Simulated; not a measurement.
# Br6Ir2, LDA with spin-orbit coupling: a self-consistent calculation at fixed positions

Program: an electronic-structure code (development build), plane waves with its own PAW datasets. The cell matches entry 1527188 of the Crystallography Open Database, at 1.031 times its volume per atom.

## Input

Lengths are in Å, energies in eV and positions fractional. Keys for the starting density, mixing and convergence are left out.

```yaml
crystal:
  lattice:
    - [6.363526, 0.0, 0.0]
    - [3.181763, -5.545358, 0.0]
    - [2.053187, 0.0, -6.065864]
  atoms:
    - { symbol: Br, position: [0.419, 0.656, 0.228] }
    - { symbol: Br, position: [0.925, 0.656, 0.772] }
    - { symbol: Br, position: [0.581, 0.344, 0.772] }
    - { symbol: Br, position: [0.075, 0.344, 0.228] }
    - { symbol: Ir, position: [0.167, 0.666, 0.0], spin: 1, spin_axis: [0.32061, 0.0, -0.94721] }
    - { symbol: Ir, position: [0.833, 0.334, 0.0], spin: 1, spin_axis: [0.32061, 0.0, -0.94721] }
    - { symbol: Br, position: [0.233, 0.0, 0.774] }
    - { symbol: Br, position: [0.767, 0.0, 0.226] }
kpoints:
  mp_grid: { grid: [4, 3, 3], shift: [0.0, 0.0, 0.5] }
magnetization:
  noncollinear: true
  spin_orbit: true
scf:
  occupations: { method: fermi_dirac }
hamiltonian:
  pseudopotentials: { kind: paw_fr }
  xc: lda
basis:
  ecutwfc: 420
```

## Result

- Free energy: -39555.2321 eV per cell, -4944.4040 eV per atom (its zero depends on the PAW datasets)
- Energy extrapolated to zero smearing: -39555.2309 eV per cell
- Valence electrons: 76
- k-points at the start of the run: 19
- Spin: spinor wavefunctions, with every site's spin moment under 0.01 μB

Electrons near each atom are the smooth valence density's integral over a sphere (radii in Å: Br 1.40, Ir 1.40). The spheres may overlap, only waves up to 11 Å⁻¹ are summed, and the values aren't ionic charges.

| Atom | Electrons |
|---|---|
| Br 1 | 6.12 |
| Br 2 | 6.12 |
| Br 3 | 6.12 |
| Br 4 | 6.12 |
| Ir 5 | 15.99 |
| Ir 6 | 15.99 |
| Br 7 | 6.10 |
| Br 8 | 6.10 |

Long-wave Fourier components of the smooth valence density, as its integral over the cell times exp(-iG·r), in electrons:

| h k l | d, Å | Re | Im |
|---|---|---|---|
| 0 0 1 | 6.066 | 34.1 | 0.00 |
| 0 1 0 | 5.545 | -15.6 | 0.00 |
| 1 0 0 | 5.296 | 15.2 | 0.00 |
| 1 1 0 | 5.296 | 15.2 | 0.00 |
| 1 0 1 | 4.699 | 13.9 | 0.00 |
| 1 1 1 | 4.699 | 13.9 | 0.00 |
| 0 1 1 | 4.093 | -12.5 | 0.00 |
| 0 1 -1 | 4.093 | -12.5 | 0.00 |
| 1 0 -1 | 3.527 | 10.9 | 0.00 |
| 1 1 -1 | 3.527 | 10.9 | 0.00 |
| 1 2 0 | 3.151 | -20.4 | 0.00 |
| 1 -1 0 | 3.151 | -20.4 | 0.00 |
| 2 1 1 | 3.128 | 18.9 | 0.00 |
| 0 0 2 | 3.033 | 3.67 | 0.00 |

This state isn't known to be the ground state.
